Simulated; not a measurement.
# SnAgF5Cl, r2SCAN: a self-consistent calculation at fixed positions

Program: an electronic-structure code (development build), plane waves with its own PAW datasets. The cell is a crystal's, with a point defect. It was generated, and needn't be a real material.

## Input

Lengths are in Å, energies in eV and positions fractional. Keys for the starting density, mixing and convergence are left out.

```yaml
crystal:
  lattice:
    - [2.832502, 4.829969, -0.098491]
    - [-2.908909, 4.874083, -0.028056]
    - [-0.035879, -3.298319, 4.901689]
  atoms:
    - { symbol: Sn, position: [0.988277, 0.009461, 0.01091] }
    - { symbol: Ag, position: [0.501206, 0.505538, 0.50217] }
    - { symbol: F, position: [0.415282, 0.803633, 0.237992] }
    - { symbol: Cl, position: [0.0089, 0.427655, 0.250115] }
    - { symbol: F, position: [0.828829, 0.016313, 0.261664] }
    - { symbol: F, position: [0.565142, 0.20186, 0.760001] }
    - { symbol: F, position: [0.968454, 0.573283, 0.746738] }
    - { symbol: F, position: [0.191955, 0.9669, 0.750398] }
kpoints:
  mp_grid: { grid: [4, 4, 4], shift: [0.0, 0.0, 0.0] }
magnetization:
  spin_polarized: false
scf:
  occupations: { method: tetrahedron }
  lower_state_search: "off"
hamiltonian:
  pseudopotentials: { kind: paw }
  xc: r2scan
basis:
  ecutwfc: 500
```

## Result

- Free energy: -18773.0270 eV per cell, -2346.6284 eV per atom (its zero depends on the PAW datasets)
- Valence electrons: 75
- k-points at the start of the run: 36
- Spin: not polarised

Electrons near each atom are the smooth valence density's integral over a sphere (radii in Å: Sn 1.40, Ag 1.40, F 0.96, Cl 1.28). The spheres may overlap, only waves up to 11 Å⁻¹ are summed, and the values aren't ionic charges.

| Atom | Electrons |
|---|---|
| Sn 1 | 12.31 |
| Ag 2 | 17.55 |
| F 3 | 6.65 |
| Cl 4 | 6.33 |
| F 5 | 6.68 |
| F 6 | 6.64 |
| F 7 | 6.62 |
| F 8 | 6.63 |

Long-wave Fourier components of the smooth valence density, as its integral over the cell times exp(-iG·r), in electrons:

| h k l | d, Å | Re | Im |
|---|---|---|---|
| 0 0 1 | 4.857 | -4.86 | 0.63 |
| 0 1 0 | 4.720 | 1.17 | 0.97 |
| 1 1 -1 | 4.639 | 0.45 | 2.86 |
| 1 0 0 | 4.601 | 0.16 | 0.71 |
| 1 0 -1 | 4.136 | 19.3 | 0.76 |
| 0 1 -1 | 4.093 | 19.5 | 1.40 |
| 1 1 0 | 3.989 | 22.7 | -0.78 |
| 0 1 1 | 2.951 | 24.8 | -3.72 |
| 1 1 -2 | 2.950 | 23.0 | 0.33 |
| 1 0 1 | 2.877 | 22.6 | 0.38 |
| 1 -1 0 | 2.870 | 8.10 | -1.09 |
| 1 2 -1 | 2.837 | 8.11 | -3.06 |
| 2 1 -1 | 2.798 | 3.27 | 2.52 |
| 1 0 -2 | 2.545 | -5.95 | 1.15 |

This state isn't known to be the ground state.
